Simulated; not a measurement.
# PtPd4Sr, r2SCAN: a self-consistent calculation at fixed positions

Program: an electronic-structure code (development build), plane waves with its own PAW datasets. The cell is a crystal's, with a point defect. It was generated, and needn't be a real material.

## Input

Lengths are in Å, energies in eV and positions fractional. Keys for the starting density, mixing and convergence are left out.

```yaml
crystal:
  lattice:
    - [2.769687, 4.794401, -0.007923]
    - [-2.793367, 4.808073, -0.02144]
    - [0.011029, -0.013832, 4.549061]
  atoms:
    - { symbol: Pt, position: [0.331217, 0.336369, 0.013429] }
    - { symbol: Pd, position: [0.661834, 0.679819, 0.997667] }
    - { symbol: Pd, position: [0.494468, 0.498621, 0.487261] }
    - { symbol: Pd, position: [0.50927, 0.996674, 0.491212] }
    - { symbol: Pd, position: [0.989513, 0.501675, 0.511121] }
    - { symbol: Sr, position: [0.00173, 0.005124, 6.7e-05] }
kpoints:
  mp_grid: { grid: [4, 4, 4], shift: [0.0, 0.5, 0.0] }
magnetization:
  spin_polarized: false
scf:
  occupations: { method: methfessel_paxton, width: 0.1498 }
  lower_state_search: "off"
hamiltonian:
  pseudopotentials: { kind: paw }
  xc: r2scan
basis:
  ecutwfc: 500
```

## Result

- Free energy: -44036.9970 eV per cell, -7339.4995 eV per atom (its zero depends on the PAW datasets)
- Energy extrapolated to zero smearing: -44036.9963 eV per cell
- Valence electrons: 100
- k-points at the start of the run: 32
- Spin: not polarised

Electrons near each atom are the smooth valence density's integral over a sphere (radii in Å: Pt 1.40, Pd 1.40, Sr 1.40). The spheres may overlap, only waves up to 11 Å⁻¹ are summed, and the values aren't ionic charges.

| Atom | Electrons |
|---|---|
| Pt 1 | 16.91 |
| Pd 2 | 17.25 |
| Pd 3 | 17.25 |
| Pd 4 | 17.25 |
| Pd 5 | 17.24 |
| Sr 6 | 8.00 |

Long-wave Fourier components of the smooth valence density, as its integral over the cell times exp(-iG·r), in electrons:

| h k l | d, Å | Re | Im |
|---|---|---|---|
| 0 1 0 | 4.824 | -22.2 | 1.18 |
| 1 0 0 | 4.803 | -23.2 | 1.28 |
| 1 1 0 | 4.801 | -23.6 | 0.19 |
| 0 0 1 | 4.549 | -8.28 | -1.96 |
| 0 1 -1 | 3.321 | 7.21 | 0.90 |
| 1 1 -1 | 3.312 | 3.80 | 0.00 |
| 1 0 1 | 3.305 | 4.16 | 2.14 |
| 1 0 -1 | 3.301 | 6.32 | -3.76 |
| 0 1 1 | 3.298 | 5.12 | 0.65 |
| 1 1 1 | 3.292 | 6.05 | -1.59 |
| 1 -1 0 | 2.781 | 14.1 | 1.96 |
| 1 2 0 | 2.780 | 14.0 | -1.94 |
| 2 1 0 | 2.768 | 14.1 | -3.59 |
| 0 2 0 | 2.412 | 21.7 | 0.32 |

This state isn't known to be the ground state.
